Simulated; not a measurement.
# Ga2CaCl2, LC-ωPBE: a self-consistent calculation at fixed positions

Program: an electronic-structure code (development build), plane waves with its own PAW datasets. The cell is a known structure type with other elements put in, at an estimated volume, with no exact symmetry. It was generated, and needn't be a real material.

## Input

Lengths are in Å, energies in eV and positions fractional. Keys for the starting density, mixing and convergence are left out.

```yaml
crystal:
  lattice:
    - [0.02634132, 4.66634551, 0.005328]
    - [4.75124828, 0.02634132, 0.01067119]
    - [2.37505711, 2.33948444, -6.04346217]
  atoms:
    - { symbol: Ga, position: [0.409649, 0.390295, 0.204336] }
    - { symbol: Ga, position: [0.617141, 0.601964, 0.770501] }
    - { symbol: Ca, position: [0.993438, 0.015524, 0.003332] }
    - { symbol: Cl, position: [0.747179, 0.255792, 0.503175] }
    - { symbol: Cl, position: [0.235034, 0.757568, 0.499544] }
kpoints:
  mp_grid: { grid: [3, 2, 2], shift: [0, 0, 0] }
magnetization:
  spin_polarized: false
scf:
  occupations: { method: fermi_dirac, width: 0.0804 }
hamiltonian:
  pseudopotentials: { kind: paw }
  xc: lc_wpbe
basis:
  ecutwfc: 420
```

## Result

The hybrid ran on the mesh above. Its free energy and density were then corrected to a 4×4×3 mesh, by adding the change that a PBE run showed between the two meshes.

- Free energy: -11550.0569 eV per cell, -2310.0114 eV per atom (its zero depends on the PAW datasets)
- Valence electrons: 50
- k-points at the start of the run: 8
- Spin: not polarised

Electrons near each atom are the smooth valence density's integral over a sphere (radii in Å: Ga 1.40, Ca 1.40, Cl 1.28). The spheres may overlap, only waves up to 11 Å⁻¹ are summed, and the values aren't ionic charges.

| Atom | Electrons |
|---|---|
| Ga 1 | 11.65 |
| Ga 2 | 11.65 |
| Ca 3 | 8.15 |
| Cl 4 | 6.22 |
| Cl 5 | 6.22 |

Long-wave Fourier components of the smooth valence density, as its integral over the cell times exp(-iG·r), in electrons:

| h k l | d, Å | Re | Im |
|---|---|---|---|
| 0 0 1 | 6.051 | 0.98 | 0.30 |
| 0 1 0 | 4.429 | -9.84 | -1.12 |
| 0 1 1 | 4.416 | -9.32 | -2.50 |
| 1 0 0 | 4.357 | -9.49 | 1.70 |
| 1 0 1 | 4.351 | -9.65 | 0.21 |
| 1 1 1 | 3.348 | 16.7 | -0.13 |
| 1 -1 0 | 3.311 | 16.3 | -2.02 |
| 0 1 -1 | 3.082 | 13.4 | -0.87 |
| 0 1 2 | 3.068 | 13.7 | 0.72 |
| 1 0 -1 | 3.055 | 13.0 | -0.86 |
| 1 0 2 | 3.048 | 14.7 | 0.65 |
| 0 0 2 | 3.026 | -3.38 | -2.97 |
| 1 1 0 | 2.935 | 16.9 | -0.47 |
| 1 1 2 | 2.924 | 15.2 | -0.27 |

This state isn't known to be the ground state.
